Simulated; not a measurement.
# MnZr2O2H4, a composed functional: a self-consistent calculation at fixed positions

Program: an electronic-structure code (development build), plane waves with its own PAW datasets. The cell is a known structure type with other elements put in, at an estimated volume. It was generated, and needn't be a real material.

## Input

Lengths are in Å, energies in eV and positions fractional. Keys for the starting density, mixing and convergence are left out.

```yaml
crystal:
  lattice:
    - [3.441447, 4.087561, 0.0]
    - [3.441447, -4.087561, 0.0]
    - [0.516881, 0.0, -3.389721]
  atoms:
    - { symbol: Mn, position: [0.0, 0.0, 0.0] }
    - { symbol: Zr, position: [0.24089, 0.24089, 0.4415] }
    - { symbol: Zr, position: [0.75911, 0.75911, 0.5585] }
    - { symbol: O, position: [0.24432, 0.75568, 0.0] }
    - { symbol: O, position: [0.75568, 0.24432, 0.0] }
    - { symbol: H, position: [0.408189, 0.786764, 0.889308] }
    - { symbol: H, position: [0.213236, 0.591811, 0.110692] }
    - { symbol: H, position: [0.591811, 0.213236, 0.110692] }
    - { symbol: H, position: [0.786764, 0.408189, 0.889308] }
kpoints:
  mp_grid: { grid: [2, 2, 3], shift: [0, 0, 0] }
magnetization:
  spin_polarized: false
scf:
  occupations: { method: fermi_dirac, width: 0.0476 }
hamiltonian:
  pseudopotentials: { kind: paw }
  xc:
    exchange: pbe
    correlation: pbe
    exx: { coeff: 0.162, omega: 0.138 }
basis:
  ecutwfc: 420
```

## Result

The hybrid ran on the mesh above. Its free energy and density were then corrected to a 4×4×5 mesh, by adding the change that a PBE run showed between the two meshes.

- Free energy: -13457.0641 eV per cell, -1495.2293 eV per atom (its zero depends on the PAW datasets)
- Valence electrons: 55
- k-points at the start of the run: 6
- Spin: not polarised

Electrons near each atom are the smooth valence density's integral over a sphere (radii in Å: Mn 1.40, Zr 1.40, O 0.95, H 0.66). The spheres may overlap, only waves up to 11 Å⁻¹ are summed, and the values aren't ionic charges.

| Atom | Electrons |
|---|---|
| Mn 1 | 15.64 |
| Zr 2 | 10.29 |
| Zr 3 | 10.29 |
| O 4 | 6.15 |
| O 5 | 6.15 |
| H 6 | 1.28 |
| H 7 | 1.28 |
| H 8 | 1.28 |
| H 9 | 1.28 |

Long-wave Fourier components of the smooth valence density, as its integral over the cell times exp(-iG·r), in electrons:

| h k l | d, Å | Re | Im |
|---|---|---|---|
| 0 1 0 | 5.230 | 13.8 | 0.00 |
| 1 0 0 | 5.230 | 13.8 | 0.00 |
| 1 -1 0 | 4.088 | 16.1 | 0.00 |
| 1 1 0 | 3.402 | 8.13 | 0.00 |
| 0 0 1 | 3.390 | 10.1 | 0.00 |
| 0 1 1 | 3.008 | 5.06 | 0.00 |
| 1 0 1 | 3.008 | 5.06 | 0.00 |
| 0 1 -1 | 2.705 | 12.9 | 0.00 |
| 1 0 -1 | 2.705 | 12.9 | 0.00 |
| 0 2 0 | 2.615 | -8.99 | 0.00 |
| 2 0 0 | 2.615 | -8.99 | 0.00 |
| 1 -1 1 | 2.609 | -8.69 | 0.00 |
| 1 -1 -1 | 2.609 | -8.69 | 0.00 |
| 1 1 1 | 2.606 | 27.6 | 0.00 |

This state isn't known to be the ground state.
